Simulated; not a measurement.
# B16As16, r2SCAN: a self-consistent calculation at fixed positions

Program: an electronic-structure code (development build), plane waves with its own PAW datasets. The cell is a crystal's, with a point defect. It was generated, and needn't be a real material.

## Input

Lengths are in Å, energies in eV and positions fractional. Keys for the starting density, mixing and convergence are left out.

```yaml
crystal:
  lattice:
    - [-2.453395, 4.79768, 7.309813]
    - [7.321685, -4.963824, 2.534535]
    - [2.343852, 4.83652, -2.499012]
  atoms:
    - { symbol: B, position: [0.004159, 0.012065, 0.009403] }
    - { symbol: As, position: [0.004146, 0.49085, 0.495763] }
    - { symbol: B, position: [0.126409, 0.677119, 0.046238] }
    - { symbol: B, position: [0.36881, 0.061164, 0.18965] }
    - { symbol: B, position: [0.50006, 0.747979, 0.262106] }
    - { symbol: B, position: [0.730806, 0.114075, 0.389124] }
    - { symbol: B, position: [0.126486, 0.196431, 0.564307] }
    - { symbol: B, position: [0.243291, 0.372682, 0.126198] }
    - { symbol: B, position: [0.374883, 0.556071, 0.688892] }
    - { symbol: B, position: [0.497243, 0.251714, 0.743406] }
    - { symbol: B, position: [0.627258, 0.42876, 0.326503] }
    - { symbol: B, position: [0.742274, 0.623134, 0.867195] }
    - { symbol: B, position: [0.869862, 0.804544, 0.438759] }
    - { symbol: B, position: [0.24766, 0.871543, 0.644975] }
    - { symbol: B, position: [0.61976, 0.932904, 0.814914] }
    - { symbol: B, position: [0.872276, 0.316432, 0.925019] }
    - { symbol: As, position: [0.19179, 0.656786, 0.702633] }
    - { symbol: As, position: [0.304474, 0.83487, 0.276015] }
    - { symbol: As, position: [0.570392, 0.220549, 0.401586] }
    - { symbol: As, position: [0.683209, 0.908378, 0.469466] }
    - { symbol: B, position: [0.930177, 0.265616, 0.574139] }
    - { symbol: As, position: [0.201234, 0.158181, 0.228882] }
    - { symbol: As, position: [0.309314, 0.334104, 0.760972] }
    - { symbol: As, position: [0.430516, 0.525041, 0.348216] }
    - { symbol: As, position: [0.565657, 0.731235, 0.903475] }
    - { symbol: As, position: [0.691822, 0.406842, 0.971382] }
    - { symbol: As, position: [0.814894, 0.589269, 0.519263] }
    - { symbol: As, position: [0.940647, 0.790655, 0.107019] }
    - { symbol: As, position: [0.063866, 0.965025, 0.65642] }
    - { symbol: As, position: [0.438372, 0.021508, 0.834718] }
    - { symbol: As, position: [0.808473, 0.084529, 0.033946] }
    - { symbol: As, position: [0.072469, 0.473531, 0.150061] }
kpoints:
  mp_grid: { grid: [2, 2, 3], shift: [0.0, 0.5, 0.0] }
magnetization:
  spin_polarized: false
scf:
  occupations: { method: fermi_dirac, width: 0.1307 }
  lower_state_search: "off"
hamiltonian:
  pseudopotentials: { kind: paw }
  xc: r2scan
basis:
  ecutwfc: 500
```

## Result

- Free energy: -80333.0262 eV per cell, -2510.4071 eV per atom (its zero depends on the PAW datasets)
- Energy extrapolated to zero smearing: -80333.0172 eV per cell
- Valence electrons: 288
- k-points at the start of the run: 6
- Spin: not polarised

Electrons near each atom are the smooth valence density's integral over a sphere (radii in Å: B 1.15, As 1.40). The spheres may overlap, only waves up to 11 Å⁻¹ are summed, and the values aren't ionic charges.

| Atom | Electrons |
|---|---|
| B 1 | 2.88 |
| As 2 | 15.11 |
| B 3 | 2.95 |
| B 4 | 2.93 |
| B 5 | 2.87 |
| B 6 | 2.98 |
| B 7 | 2.90 |
| B 8 | 2.94 |
| B 9 | 2.93 |
| B 10 | 2.86 |
| B 11 | 2.98 |
| B 12 | 2.79 |
| B 13 | 2.93 |
| B 14 | 3.04 |
| B 15 | 3.12 |
| B 16 | 2.70 |
| As 17 | 14.84 |
| As 18 | 14.41 |
| As 19 | 14.64 |
| As 20 | 14.58 |
| B 21 | 2.54 |
| As 22 | 14.60 |
| As 23 | 14.59 |
| As 24 | 14.47 |
| As 25 | 14.51 |
| As 26 | 14.46 |
| As 27 | 14.72 |
| As 28 | 14.37 |
| As 29 | 14.41 |
| As 30 | 14.51 |
| As 31 | 14.39 |
| As 32 | 14.78 |

Long-wave Fourier components of the smooth valence density, as its integral over the cell times exp(-iG·r), in electrons:

| h k l | d, Å | Re | Im |
|---|---|---|---|
| 1 0 0 | 8.689 | 0.02 | -6.39 |
| 0 1 0 | 8.544 | -7.31 | 11.0 |
| 1 -1 0 | 7.232 | -7.17 | -6.92 |
| 0 0 1 | 5.729 | -6.92 | -7.53 |
| 0 1 -1 | 5.447 | 17.1 | -8.84 |
| 1 1 0 | 5.363 | -13.4 | 12.8 |
| 1 0 -1 | 4.990 | -4.59 | 12.5 |
| 1 -1 1 | 4.841 | 6.92 | 9.49 |
| 1 0 1 | 4.600 | 0.45 | -1.33 |
| 2 -1 0 | 4.427 | -0.57 | -7.94 |
| 1 1 -1 | 4.418 | 11.5 | -7.02 |
| 1 -2 0 | 4.369 | 20.1 | 9.29 |
| 2 0 0 | 4.344 | -3.45 | -9.88 |
| 0 1 1 | 4.279 | 5.88 | -2.15 |

This state isn't known to be the ground state.
